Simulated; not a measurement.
# MnCl2Te4, r2SCAN: a self-consistent calculation at fixed positions

Program: an electronic-structure code (development build), plane waves with its own PAW datasets. The cell is a known structure type with other elements put in, at an estimated volume. It was generated, and needn't be a real material.

## Input

Lengths are in Å, energies in eV and positions fractional. Keys for the starting density, mixing and convergence are left out.

```yaml
crystal:
  lattice:
    - [2.140731, 3.707851, 0.0]
    - [-2.140731, 3.707851, 0.0]
    - [0.0, -2.471901, 13.472396]
  atoms:
    - { symbol: Mn, position: [0.0, 0.0, 0.0] }
    - { symbol: Cl, position: [0.4249, 0.4249, 0.2747] }
    - { symbol: Cl, position: [0.5751, 0.5751, 0.7253] }
    - { symbol: Te, position: [0.1333, 0.1333, 0.3999] }
    - { symbol: Te, position: [0.8667, 0.8667, 0.6001] }
    - { symbol: Te, position: [0.2944, 0.2944, 0.8832] }
    - { symbol: Te, position: [0.7056, 0.7056, 0.1168] }
kpoints:
  mp_grid: { grid: [5, 5, 2], shift: [0.5, 0.5, 0.0] }
magnetization:
  spin_polarized: false
scf:
  occupations: { method: methfessel_paxton, width: 0.0145 }
  lower_state_search: "off"
hamiltonian:
  pseudopotentials: { kind: paw }
  xc: r2scan
basis:
  ecutwfc: 500
```

## Result

- Free energy: -34046.5679 eV per cell, -4863.7954 eV per atom (its zero depends on the PAW datasets)
- Energy extrapolated to zero smearing: -34046.5678 eV per cell
- Valence electrons: 93
- k-points at the start of the run: 18
- Spin: not polarised

Electrons near each atom are the smooth valence density's integral over a sphere (radii in Å: Mn 1.40, Cl 1.28, Te 1.40). The spheres may overlap, only waves up to 11 Å⁻¹ are summed, and the values aren't ionic charges.

| Atom | Electrons |
|---|---|
| Mn 1 | 13.94 |
| Cl 2 | 6.10 |
| Cl 3 | 6.10 |
| Te 4 | 13.71 |
| Te 5 | 13.71 |
| Te 6 | 13.91 |
| Te 7 | 13.91 |

Long-wave Fourier components of the smooth valence density, as its integral over the cell times exp(-iG·r), in electrons:

| h k l | d, Å | Re | Im |
|---|---|---|---|
| 0 0 1 | 13.472 | 10.6 | 0.00 |
| 0 0 2 | 6.736 | 13.8 | 0.00 |
| 0 0 3 | 4.491 | 10.0 | 0.00 |
| 0 1 0 | 3.692 | 12.1 | 0.00 |
| 1 0 0 | 3.692 | 12.1 | 0.00 |
| 1 1 -1 | 3.692 | 12.1 | 0.00 |
| 0 1 -1 | 3.647 | -4.05 | 0.00 |
| 1 0 -1 | 3.647 | -4.05 | 0.00 |
| 1 1 0 | 3.647 | -4.05 | 0.00 |
| 0 1 1 | 3.481 | -2.52 | 0.00 |
| 1 0 1 | 3.481 | -2.52 | 0.00 |
| 1 1 -2 | 3.481 | -2.53 | 0.00 |
| 0 1 -2 | 3.370 | -13.6 | 0.00 |
| 1 0 -2 | 3.370 | -13.6 | 0.00 |

This state isn't known to be the ground state.
